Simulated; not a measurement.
# SeBi2O2, r2SCAN: a self-consistent calculation at fixed positions

Program: an electronic-structure code (development build), plane waves with its own PAW datasets. The cell matches entry 1541953 of the Crystallography Open Database, at 1.011 times its volume per atom.

## Input

Lengths are in Å, energies in eV and positions fractional. Keys for the starting density, mixing and convergence are left out.

```yaml
crystal:
  lattice:
    - [0.0, 3.905457, 0.0]
    - [3.905457, 0.0, 0.0]
    - [1.952728, 1.952728, -6.129189]
  atoms:
    - { symbol: Se, position: [0.0, 0.0, 0.0] }
    - { symbol: Bi, position: [0.353, 0.353, 0.294] }
    - { symbol: Bi, position: [0.647, 0.647, 0.706] }
    - { symbol: O, position: [0.5, 0.0, 0.0] }
    - { symbol: O, position: [0.0, 0.5, 0.0] }
kpoints:
  mp_grid: { grid: [5, 5, 3], shift: [0.0, 0.0, 0.5] }
magnetization:
  spin_polarized: false
scf:
  occupations: { method: fermi_dirac, width: 0.0342 }
  lower_state_search: "off"
hamiltonian:
  pseudopotentials: { kind: paw }
  xc: r2scan
basis:
  ecutwfc: 500
```

## Result

- Free energy: -31431.1646 eV per cell, -6286.2329 eV per atom (its zero depends on the PAW datasets)
- Energy extrapolated to zero smearing: -31431.1595 eV per cell
- Valence electrons: 58
- k-points at the start of the run: 24
- Spin: not polarised

Electrons near each atom are the smooth valence density's integral over a sphere (radii in Å: Se 1.40, Bi 1.40, O 0.95). The spheres may overlap, only waves up to 11 Å⁻¹ are summed, and the values aren't ionic charges.

| Atom | Electrons |
|---|---|
| Se 1 | 15.67 |
| Bi 2 | 12.60 |
| Bi 3 | 12.60 |
| O 4 | 5.74 |
| O 5 | 5.74 |

Long-wave Fourier components of the smooth valence density, as its integral over the cell times exp(-iG·r), in electrons:

| h k l | d, Å | Re | Im |
|---|---|---|---|
| 0 0 1 | 6.129 | 18.5 | 0.00 |
| 0 1 1 | 3.721 | 0.70 | 0.00 |
| 1 0 1 | 3.721 | 0.70 | 0.00 |
| 0 1 0 | 3.721 | 0.70 | 0.00 |
| 1 0 0 | 3.721 | 0.70 | 0.00 |
| 0 0 2 | 3.065 | 6.10 | 0.00 |
| 0 1 2 | 2.823 | 23.9 | 0.00 |
| 0 1 -1 | 2.823 | 23.9 | 0.00 |
| 1 0 2 | 2.823 | 23.9 | 0.00 |
| 1 0 -1 | 2.823 | 23.9 | 0.00 |
| 1 1 1 | 2.762 | 16.1 | 0.00 |
| 1 -1 0 | 2.762 | 16.1 | 0.00 |
| 1 1 0 | 2.518 | -1.62 | 0.00 |
| 1 1 2 | 2.518 | -1.62 | 0.00 |

This state isn't known to be the ground state.
